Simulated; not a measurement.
# Hf2C2, a composed functional: a self-consistent calculation at fixed positions

Program: an electronic-structure code (development build), plane waves with its own PAW datasets. The cell is strained, with displaced atoms. It was generated, and needn't be a real material.

## Input

Lengths are in Å, energies in eV and positions fractional. Keys for the starting density, mixing and convergence are left out.

```yaml
crystal:
  lattice:
    - [-2.285777, 4.588438, 2.303712]
    - [2.248883, 0.03285, 2.201117]
    - [2.302047, 2.312511, -0.020315]
  atoms:
    - { symbol: Hf, position: [0.999674, 0.998624, 0.980889] }
    - { symbol: Hf, position: [0.484853, 0.462126, 0.012984] }
    - { symbol: C, position: [0.261902, 0.714896, 0.51918] }
    - { symbol: C, position: [0.769443, 0.248546, 0.459568] }
kpoints:
  mp_grid: { grid: [4, 7, 7], shift: [0.0, 0.5, 0.5] }
magnetization:
  spin_polarized: false
scf:
  occupations: { method: fermi_dirac, width: 0.0402 }
  lower_state_search: "off"
hamiltonian:
  pseudopotentials: { kind: paw }
  xc: { exchange: slater, correlation: lda }
basis:
  ecutwfc: 420
```

## Result

- Free energy: -31443.3615 eV per cell, -7860.8404 eV per atom (its zero depends on the PAW datasets)
- Energy extrapolated to zero smearing: -31443.3597 eV per cell
- Valence electrons: 60
- k-points at the start of the run: 99
- Spin: not polarised

Electrons near each atom are the smooth valence density's integral over a sphere (radii in Å: Hf 1.40, C 1.06). The spheres may overlap, only waves up to 11 Å⁻¹ are summed, and the values aren't ionic charges.

| Atom | Electrons |
|---|---|
| Hf 1 | 24.57 |
| Hf 2 | 24.51 |
| C 3 | 4.05 |
| C 4 | 3.94 |

Long-wave Fourier components of the smooth valence density, as its integral over the cell times exp(-iG·r), in electrons:

| h k l | d, Å | Re | Im |
|---|---|---|---|
| 1 0 0 | 5.300 | 0.27 | -2.10 |
| 1 0 1 | 2.769 | 0.64 | 1.79 |
| 0 1 1 | 2.741 | -0.29 | -0.54 |
| 0 1 0 | 2.672 | 0.00 | -3.69 |
| 0 0 1 | 2.652 | 27.6 | 0.33 |
| 2 0 0 | 2.650 | 27.5 | 3.94 |
| 1 1 1 | 2.620 | 26.9 | 5.66 |
| 1 -1 0 | 2.570 | 27.1 | -1.45 |
| 2 0 1 | 2.295 | 31.2 | 2.79 |
| 1 -1 -1 | 2.284 | 31.0 | -3.57 |
| 1 1 0 | 2.236 | 29.8 | 4.65 |
| 1 0 -1 | 2.107 | -0.48 | -3.67 |
| 2 1 1 | 2.088 | 0.75 | -2.63 |
| 2 -1 0 | 2.068 | 0.18 | 0.52 |

This state isn't known to be the ground state.
